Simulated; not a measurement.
# Os2Ti2, PBE: a self-consistent calculation at fixed positions

Program: an electronic-structure code (development build), plane waves with its own PAW datasets. The cell is strained, with displaced atoms. It was generated, and needn't be a real material.

## Input

Lengths are in Å, energies in eV and positions fractional. Keys for the starting density, mixing and convergence are left out.

```yaml
crystal:
  lattice:
    - [6.177353, 0.00609, 0.09341]
    - [0.003045, 3.013756, 0.039957]
    - [0.046705, 0.039957, 3.024812]
  atoms:
    - { symbol: Os, position: [0.976578, 0.991134, 0.021116], spin: 2, spin_axis: [0.70657, 0.69894, -0.11069] }
    - { symbol: Os, position: [0.480447, 0.021945, 0.976937], spin: 2, spin_axis: [-0.85155, -0.3028, 0.42799] }
    - { symbol: Ti, position: [0.24944, 0.46789, 0.553558], spin: 1, spin_axis: [0.96374, -0.1058, -0.24498] }
    - { symbol: Ti, position: [0.759989, 0.515909, 0.438452], spin: 1, spin_axis: [0.42817, 0.70656, -0.56343] }
kpoints:
  mp_grid: { grid: [3, 6, 6], shift: [0.5, 0.0, 0.5] }
magnetization:
  noncollinear: true
  spin_orbit: false
scf:
  occupations: { method: fermi_dirac }
hamiltonian:
  pseudopotentials: { kind: paw }
  xc: pbe
basis:
  ecutwfc: 420
```

## Result

- Free energy: -27770.2339 eV per cell, -6942.5585 eV per atom (its zero depends on the PAW datasets)
- Energy extrapolated to zero smearing: -27770.2193 eV per cell
- Valence electrons: 56
- k-points at the start of the run: 108
- Spin: spinor wavefunctions, with every site's spin moment under 0.01 μB

Electrons near each atom are the smooth valence density's integral over a sphere (radii in Å: Os 1.40, Ti 1.40). The spheres may overlap, only waves up to 11 Å⁻¹ are summed, and the values aren't ionic charges.

| Atom | Electrons |
|---|---|
| Os 1 | 15.22 |
| Os 2 | 15.10 |
| Ti 3 | 11.57 |
| Ti 4 | 11.69 |

Long-wave Fourier components of the smooth valence density, as its integral over the cell times exp(-iG·r), in electrons:

| h k l | d, Å | Re | Im |
|---|---|---|---|
| 1 0 0 | 6.175 | 0.64 | 0.32 |
| 2 0 0 | 3.088 | 3.11 | 5.99 |
| 0 0 1 | 3.023 | 4.37 | -0.25 |
| 0 1 0 | 3.013 | 3.69 | -1.51 |
| 1 0 1 | 2.748 | 4.72 | -2.14 |
| 1 1 0 | 2.709 | -2.62 | 1.73 |
| 1 -1 0 | 2.706 | 1.83 | -1.51 |
| 1 0 -1 | 2.683 | -5.44 | 2.72 |
| 2 0 1 | 2.194 | 21.7 | 2.90 |
| 0 1 1 | 2.163 | 22.0 | 0.37 |
| 2 1 0 | 2.158 | 21.5 | 2.55 |
| 2 -1 0 | 2.155 | 21.4 | 2.40 |
| 2 0 -1 | 2.128 | 20.1 | 2.15 |
| 0 1 -1 | 2.106 | 19.7 | -0.28 |

This state isn't known to be the ground state.
